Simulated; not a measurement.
# Sc3SnB, PBE with spin-orbit coupling: a self-consistent calculation at fixed positions

Program: an electronic-structure code (development build), plane waves with its own PAW datasets. The cell is strained, with displaced atoms. It was generated, and needn't be a real material.

## Input

Lengths are in Å, energies in eV and positions fractional. Keys for the starting density, mixing and convergence are left out.

```yaml
crystal:
  lattice:
    - [4.577074, -0.023501, 0.034043]
    - [-0.023501, 4.520701, 0.024957]
    - [0.034043, 0.024957, 4.536843]
  atoms:
    - { symbol: Sc, position: [0.998715, 0.471917, 0.451461] }
    - { symbol: Sc, position: [0.467337, 0.999844, 0.500981] }
    - { symbol: Sc, position: [0.519009, 0.517517, 0.011248] }
    - { symbol: Sn, position: [0.979684, 0.000111, 0.038493] }
    - { symbol: B, position: [0.520994, 0.45491, 0.532674] }
kpoints:
  mp_grid: { grid: [4, 4, 4], shift: [0.0, 0.5, 0.0] }
magnetization:
  noncollinear: true
  spin_orbit: true
scf:
  occupations: { method: fermi_dirac }
hamiltonian:
  pseudopotentials: { kind: paw_fr }
  xc: pbe
basis:
  ecutwfc: 420
```

## Result

- Free energy: -12592.0171 eV per cell, -2518.4034 eV per atom (its zero depends on the PAW datasets)
- Energy extrapolated to zero smearing: -12591.9952 eV per cell
- Valence electrons: 50
- k-points at the start of the run: 32
- Spin: spinor wavefunctions, with every site's spin moment under 0.01 μB

Electrons near each atom are the smooth valence density's integral over a sphere (radii in Å: Sc 1.40, Sn 1.40, B 1.15). The spheres may overlap, only waves up to 11 Å⁻¹ are summed, and the values aren't ionic charges.

| Atom | Electrons |
|---|---|
| Sc 1 | 9.75 |
| Sc 2 | 9.78 |
| Sc 3 | 9.73 |
| Sn 4 | 12.41 |
| B 5 | 3.07 |

Long-wave Fourier components of the smooth valence density, as its integral over the cell times exp(-iG·r), in electrons:

| h k l | d, Å | Re | Im |
|---|---|---|---|
| 1 0 0 | 4.577 | 0.26 | 1.08 |
| 0 0 1 | 4.536 | 0.18 | -5.18 |
| 0 1 0 | 4.520 | 0.37 | -1.24 |
| 1 0 1 | 3.246 | 3.97 | -1.06 |
| 1 -1 0 | 3.233 | 3.81 | 0.08 |
| 0 1 1 | 3.220 | 2.83 | 2.39 |
| 1 1 0 | 3.199 | 3.69 | -2.73 |
| 1 0 -1 | 3.198 | 3.32 | 6.91 |
| 0 1 -1 | 3.184 | 3.22 | 2.25 |
| 1 1 1 | 2.637 | 21.8 | 1.33 |
| 1 -1 1 | 2.636 | 22.9 | 1.32 |
| 1 -1 -1 | 2.630 | 21.6 | 1.82 |
| 1 1 -1 | 2.592 | 21.9 | 1.77 |
| 2 0 0 | 2.288 | 20.7 | 2.17 |

This state isn't known to be the ground state.
